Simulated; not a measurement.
# SmRh3B2, PBE +U: a self-consistent calculation at fixed positions

Program: an electronic-structure code (development build), plane waves with its own PAW datasets. The cell is a slab in vacuum. It was generated, and needn't be a real material.

## Input

Lengths are in Å, energies in eV and positions fractional. Keys for the starting density, mixing and convergence are left out.

```yaml
crystal:
  lattice:
    - [3.132105, 0.0, 0.0]
    - [0.207624, -5.165688, 0.0]
    - [0.0, 0.0, 21.05798673]
  atoms:
    - { symbol: Sm, position: [0.956226, 0.2051, 0.46907574], spin: 5.0 }
    - { symbol: Rh, position: [0.509677, 0.433619, 0.57190911], spin: -1.0 }
    - { symbol: Rh, position: [0.42953, 0.689298, 0.46998004], spin: 1.0 }
    - { symbol: Rh, position: [0.545323, 0.937425, 0.59635268], spin: -1.0 }
    - { symbol: B, position: [0.014756, 0.722445, 0.40364733], spin: 0.0 }
    - { symbol: B, position: [0.971202, 0.712087, 0.55488581], spin: 0.0 }
kpoints:
  mp_grid: { grid: [6, 4, 1], shift: [0.5, 0.0, 0.0] }
magnetization:
  spin_polarized: true
scf:
  occupations: { method: methfessel_paxton, width: 0.0293 }
hamiltonian:
  pseudopotentials: { kind: paw }
  xc: pbe
  hubbard:
    projectors: all-electron-ortho-atomic
    sites: [{ species: Sm, l: f, u_eff: 3.26 }]
efield:
  axis: 3
  dipole_correction: true
basis:
  ecutwfc: 420
```

## Result

- Free energy: -27762.0200 eV per cell, -4627.0033 eV per atom (its zero depends on the PAW datasets)
- Energy extrapolated to zero smearing: -27762.0202 eV per cell
- Valence electrons: 73
- k-points at the start of the run: 12
- Spin: collinear
- Total spin moment of the cell: about 5.8 μB

Electrons near each atom are the smooth valence density's integral over a sphere (radii in Å: Sm 1.40, Rh 1.40, B 1.15). The spheres may overlap, only waves up to 11 Å⁻¹ are summed, and the values aren't ionic charges. The spin moments are the program's own, from other spheres that don't overlap.

| Atom | Electrons | Spin moment, μB |
|---|---|---|
| Sm 1 | 13.95 | 5.67 |
| Rh 2 | 16.45 | -0.05 |
| Rh 3 | 16.64 | -0.04 |
| Rh 4 | 16.30 | -0.02 |
| B 5 | 2.63 | 0.01 |
| B 6 | 3.10 | 0.00 |

Eigenvalues of the Hubbard occupation matrices (spin up; spin down):

- Sm 1 4f: 0.01 0.86 0.96 0.98 0.98 0.98 0.98; 0.00 0.00 0.00 0.00 0.00 0.01 0.01

Long-wave Fourier components of the smooth valence density, as its integral over the cell times exp(-iG·r), in electrons:

| h k l | d, Å | Re | Im |
|---|---|---|---|
| 0 0 1 | 21.058 | -66.1 | 10.1 |
| 0 0 2 | 10.529 | 48.1 | -15.6 |
| 0 0 3 | 7.019 | -25.0 | 13.9 |
| 0 0 4 | 5.264 | 4.19 | -5.61 |
| 0 1 0 | 5.166 | -2.69 | 5.48 |
| 0 1 1 | 5.017 | 3.72 | -2.35 |
| 0 1 -1 | 5.017 | 3.38 | -6.62 |
| 0 1 2 | 4.638 | -6.07 | -0.64 |
| 0 1 -2 | 4.638 | -4.98 | 4.68 |
| 0 0 5 | 4.212 | 9.58 | -6.51 |
| 0 1 3 | 4.160 | 8.39 | 1.57 |
| 0 1 -3 | 4.160 | 5.95 | -0.23 |
| 0 1 4 | 3.687 | -9.15 | 0.15 |
| 0 1 -4 | 3.687 | -4.97 | -4.75 |

This state isn't known to be the ground state. An open f shell has many self-consistent states, and a run often ends in a higher one.
